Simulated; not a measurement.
# Pd3Eu, PBE: a self-consistent calculation at fixed positions

Program: an electronic-structure code (development build), plane waves with its own PAW datasets. The cell is a known structure type with other elements put in, then strained and with its atoms displaced. It was generated, and needn't be a real material.

## Input

Lengths are in Å, energies in eV and positions fractional. Keys for the starting density, mixing and convergence are left out.

```yaml
crystal:
  lattice:
    - [4.363223, -0.065231, 0.011566]
    - [-0.065231, 4.381374, -0.04503]
    - [0.011566, -0.04503, 4.338058]
  atoms:
    - { symbol: Pd, position: [0.032658, 0.533701, 0.509172] }
    - { symbol: Pd, position: [0.506136, 0.928998, 0.486638] }
    - { symbol: Pd, position: [0.561509, 0.569749, 0.019062] }
    - { symbol: Eu, position: [0.995531, 0.033334, 0.112233] }
kpoints:
  mp_grid: { grid: [4, 4, 4], shift: [0.0, 0.0, 0.5] }
magnetization:
  spin_polarized: false
scf:
  occupations: { method: fermi_dirac }
  lower_state_search: "off"
hamiltonian:
  pseudopotentials: { kind: paw }
  xc: pbe
basis:
  ecutwfc: 420
```

## Result

- Free energy: -29680.0024 eV per cell, -7420.0006 eV per atom (its zero depends on the PAW datasets)
- Energy extrapolated to zero smearing: -29679.5521 eV per cell
- Valence electrons: 71
- k-points at the start of the run: 32
- Spin: not polarised

Electrons near each atom are the smooth valence density's integral over a sphere (radii in Å: Pd 1.40, Eu 1.40). The spheres may overlap, only waves up to 11 Å⁻¹ are summed, and the values aren't ionic charges.

| Atom | Electrons |
|---|---|
| Pd 1 | 17.20 |
| Pd 2 | 17.29 |
| Pd 3 | 17.21 |
| Eu 4 | 14.85 |

Long-wave Fourier components of the smooth valence density, as the integral over the cell of the density times exp(-iG·r), in electrons:

| h k l | d, Å | Re | Im |
|---|---|---|---|
| 0 1 0 | 4.379 | -2.06 | 12.9 |
| 1 0 0 | 4.362 | -1.28 | 3.46 |
| 0 0 1 | 4.337 | -5.06 | -10.3 |
| 1 -1 0 | 3.137 | -0.98 | 8.49 |
| 0 1 -1 | 3.114 | -2.04 | 2.46 |
| 1 0 1 | 3.083 | -2.34 | 3.25 |
| 1 0 -1 | 3.068 | -4.12 | 10.0 |
| 0 1 1 | 3.050 | -2.85 | -10.6 |
| 1 1 0 | 3.045 | -4.07 | -10.3 |
| 1 -1 1 | 2.564 | 36.8 | -8.78 |
| 1 -1 -1 | 2.520 | 32.7 | 3.48 |
| 1 1 -1 | 2.505 | 33.0 | -2.79 |
| 1 1 1 | 2.480 | 27.9 | -13.8 |
| 0 2 0 | 2.190 | 24.4 | -6.06 |

This state isn't known to be the ground state. Spin polarisation was switched off, and a magnetic state may lie much lower.
